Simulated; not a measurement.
# K8H8F16, PBE: a self-consistent calculation at fixed positions

Program: an electronic-structure code (development build), plane waves with its own PAW datasets. The cell is strained, with displaced atoms. It was generated, and needn't be a real material.

## Input

Lengths are in Å, energies in eV and positions fractional. Keys for the starting density, mixing and convergence are left out.

```yaml
crystal:
  lattice:
    - [-2.828459, 8.168075, 3.3688]
    - [8.340591, -2.744598, 3.302969]
    - [2.772617, 2.688756, -3.330529]
  atoms:
    - { symbol: K, position: [0.006813, 0.998968, 0.991039] }
    - { symbol: K, position: [0.000719, 0.498416, 0.502897] }
    - { symbol: K, position: [0.494678, 0.994817, 0.500761] }
    - { symbol: K, position: [0.496448, 0.503292, 0.992919] }
    - { symbol: K, position: [0.255063, 0.250783, 0.504253] }
    - { symbol: K, position: [0.25176, 0.745846, 0.99506] }
    - { symbol: K, position: [0.755729, 0.257047, 0.004442] }
    - { symbol: K, position: [0.750368, 0.739562, 0.489163] }
    - { symbol: H, position: [0.251508, 0.994192, 0.236489] }
    - { symbol: H, position: [0.245202, 0.498703, 0.750492] }
    - { symbol: H, position: [0.758931, 0.004611, 0.749986] }
    - { symbol: H, position: [0.739456, 0.499435, 0.254266] }
    - { symbol: H, position: [0.006294, 0.249071, 0.240345] }
    - { symbol: H, position: [0.003431, 0.758362, 0.732751] }
    - { symbol: H, position: [0.489732, 0.244629, 0.743738] }
    - { symbol: H, position: [0.498703, 0.749326, 0.244967] }
    - { symbol: F, position: [0.318895, 0.076259, 0.388097] }
    - { symbol: F, position: [0.324686, 0.567859, 0.892249] }
    - { symbol: F, position: [0.821214, 0.071501, 0.887972] }
    - { symbol: F, position: [0.823286, 0.570845, 0.375959] }
    - { symbol: F, position: [0.071587, 0.175833, 0.25057] }
    - { symbol: F, position: [0.06582, 0.677493, 0.760557] }
    - { symbol: F, position: [0.571885, 0.181842, 0.732218] }
    - { symbol: F, position: [0.57451, 0.680294, 0.242663] }
    - { symbol: F, position: [0.171853, 0.431092, 0.605712] }
    - { symbol: F, position: [0.179568, 0.926238, 0.109425] }
    - { symbol: F, position: [0.681217, 0.434817, 0.107521] }
    - { symbol: F, position: [0.677663, 0.937425, 0.615707] }
    - { symbol: F, position: [0.426475, 0.315644, 0.744367] }
    - { symbol: F, position: [0.423132, 0.815004, 0.257911] }
    - { symbol: F, position: [0.920226, 0.319365, 0.256564] }
    - { symbol: F, position: [0.92849, 0.822206, 0.758728] }
kpoints:
  mp_grid: { grid: [2, 2, 4], shift: [0.5, 0.5, 0.0] }
magnetization:
  spin_polarized: false
scf:
  occupations: { method: fermi_dirac, width: 0.034 }
  lower_state_search: "off"
hamiltonian:
  pseudopotentials: { kind: paw }
  xc: pbe
basis:
  ecutwfc: 420
```

## Result

- Free energy: -25370.1923 eV per cell, -792.8185 eV per atom (its zero depends on the PAW datasets)
- Energy extrapolated to zero smearing: -25370.1923 eV per cell
- Valence electrons: 192
- k-points at the start of the run: 8
- Spin: not polarised

Electrons near each atom are the smooth valence density's integral over a sphere (radii in Å: K 1.40, H 0.66, F 0.96). The spheres may overlap, only waves up to 11 Å⁻¹ are summed, and the values aren't ionic charges.

| Atom | Electrons |
|---|---|
| K 1 | 8.41 |
| K 2 | 8.44 |
| K 3 | 8.40 |
| K 4 | 8.43 |
| K 5 | 8.45 |
| K 6 | 8.38 |
| K 7 | 8.38 |
| K 8 | 8.35 |
| H 9 | 1.08 |
| H 10 | 1.00 |
| H 11 | 1.18 |
| H 12 | 1.19 |
| H 13 | 0.91 |
| H 14 | 1.01 |
| H 15 | 1.08 |
| H 16 | 0.98 |
| F 17 | 6.85 |
| F 18 | 6.88 |
| F 19 | 6.90 |
| F 20 | 6.90 |
| F 21 | 6.86 |
| F 22 | 6.86 |
| F 23 | 6.85 |
| F 24 | 6.87 |
| F 25 | 6.87 |
| F 26 | 6.90 |
| F 27 | 6.90 |
| F 28 | 6.87 |
| F 29 | 6.91 |
| F 30 | 6.87 |
| F 31 | 6.84 |
| F 32 | 6.88 |

Long-wave Fourier components of the smooth valence density, as its integral over the cell times exp(-iG·r), in electrons:

| h k l | d, Å | Re | Im |
|---|---|---|---|
| 0 1 0 | 8.516 | -1.18 | 0.04 |
| 1 0 0 | 8.447 | 0.42 | -0.34 |
| 1 -1 0 | 7.805 | -0.23 | -1.16 |
| 1 1 0 | 5.051 | 0.22 | -1.35 |
| 0 0 1 | 5.043 | 0.02 | 0.23 |
| 1 -2 0 | 4.643 | 0.54 | -0.36 |
| 0 1 1 | 4.622 | 0.25 | 3.60 |
| 2 -1 0 | 4.609 | -0.43 | -1.60 |
| 1 0 1 | 4.559 | 2.14 | 0.28 |
| 1 -1 -1 | 4.279 | 2.86 | 0.33 |
| 0 2 0 | 4.258 | 0.05 | -1.65 |
| 2 0 0 | 4.223 | -0.53 | 1.95 |
| 1 -1 1 | 4.195 | 0.47 | 0.17 |
| 1 0 -1 | 4.133 | 0.41 | 0.20 |

This state isn't known to be the ground state.
